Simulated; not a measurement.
# O6Cu3LuBa2, PBE +U: a self-consistent calculation at fixed positions

Program: an electronic-structure code (development build), plane waves with its own PAW datasets. The cell matches entry 1534028 of the Crystallography Open Database, at 0.977 times its volume per atom.

## Input

Lengths are in Å, energies in eV and positions fractional. Keys for the starting density, mixing and convergence are left out.

```yaml
crystal:
  lattice:
    - [3.81079778, 0.0, 0.0]
    - [0.0, 3.81079778, 0.0]
    - [0.0, 0.0, 11.75125823]
  atoms:
    - { symbol: O, position: [0.0, 0.0, 0.1521] }
    - { symbol: O, position: [0.0, 0.0, 0.8479] }
    - { symbol: Cu, position: [0.0, 0.0, 0.3636], spin: 1.0 }
    - { symbol: Cu, position: [0.0, 0.0, 0.6364], spin: 1.0 }
    - { symbol: Lu, position: [0.5, 0.5, 0.5] }
    - { symbol: Ba, position: [0.5, 0.5, 0.1957] }
    - { symbol: Ba, position: [0.5, 0.5, 0.8043] }
    - { symbol: Cu, position: [0.0, 0.0, 0.0], spin: 1.0 }
    - { symbol: O, position: [0.0, 0.5, 0.3816] }
    - { symbol: O, position: [0.5, 0.0, 0.3816] }
    - { symbol: O, position: [0.0, 0.5, 0.6184] }
    - { symbol: O, position: [0.5, 0.0, 0.6184] }
kpoints:
  mp_grid: { grid: [5, 5, 2], shift: [0.0, 0.0, 0.5] }
magnetization:
  spin_polarized: true
scf:
  occupations: { method: cold, width: 0.1267 }
hamiltonian:
  pseudopotentials: { kind: paw }
  xc: pbe
  hubbard:
    projectors: all-electron-ortho-atomic
    sites: [{ species: Cu, l: d, u_eff: 5.3 }]
basis:
  ecutwfc: 420
```

## Result

- Free energy: -49915.9529 eV per cell, -4159.6627 eV per atom (its zero depends on the PAW datasets)
- Energy extrapolated to zero smearing: -49915.9560 eV per cell
- Valence electrons: 138
- k-points at the start of the run: 6
- Spin: collinear, with every site's spin moment under 0.01 μB

Electrons near each atom are the smooth valence density's integral over a sphere (radii in Å: O 0.95, Cu 1.40, Lu 1.40, Ba 1.40). The spheres may overlap, only waves up to 11 Å⁻¹ are summed, and the values aren't ionic charges.

| Atom | Electrons |
|---|---|
| O 1 | 5.66 |
| O 2 | 5.66 |
| Cu 3 | 19.39 |
| Cu 4 | 19.39 |
| Lu 5 | 23.04 |
| Ba 6 | 7.40 |
| Ba 7 | 7.40 |
| Cu 8 | 19.32 |
| O 9 | 5.70 |
| O 10 | 5.70 |
| O 11 | 5.70 |
| O 12 | 5.70 |

Long-wave Fourier components of the smooth valence density, as its integral over the cell times exp(-iG·r), in electrons:

| h k l | d, Å | Re | Im |
|---|---|---|---|
| 0 0 1 | 11.751 | -34.3 | 0.00 |
| 0 0 2 | 5.876 | 21.4 | 0.00 |
| 0 0 3 | 3.917 | 17.2 | 0.00 |
| 0 1 0 | 3.811 | 28.7 | 0.00 |
| 1 0 0 | 3.811 | 28.7 | 0.00 |
| 0 1 1 | 3.625 | 17.0 | 0.00 |
| 0 1 -1 | 3.625 | 17.0 | 0.00 |
| 1 0 1 | 3.625 | 17.0 | 0.00 |
| 1 0 -1 | 3.625 | 17.0 | 0.00 |
| 0 1 2 | 3.197 | -4.25 | 0.00 |
| 0 1 -2 | 3.197 | -4.25 | 0.00 |
| 1 0 2 | 3.197 | -4.25 | 0.00 |
| 1 0 -2 | 3.197 | -4.25 | 0.00 |
| 0 0 4 | 2.938 | -19.2 | 0.00 |

This state isn't known to be the ground state.
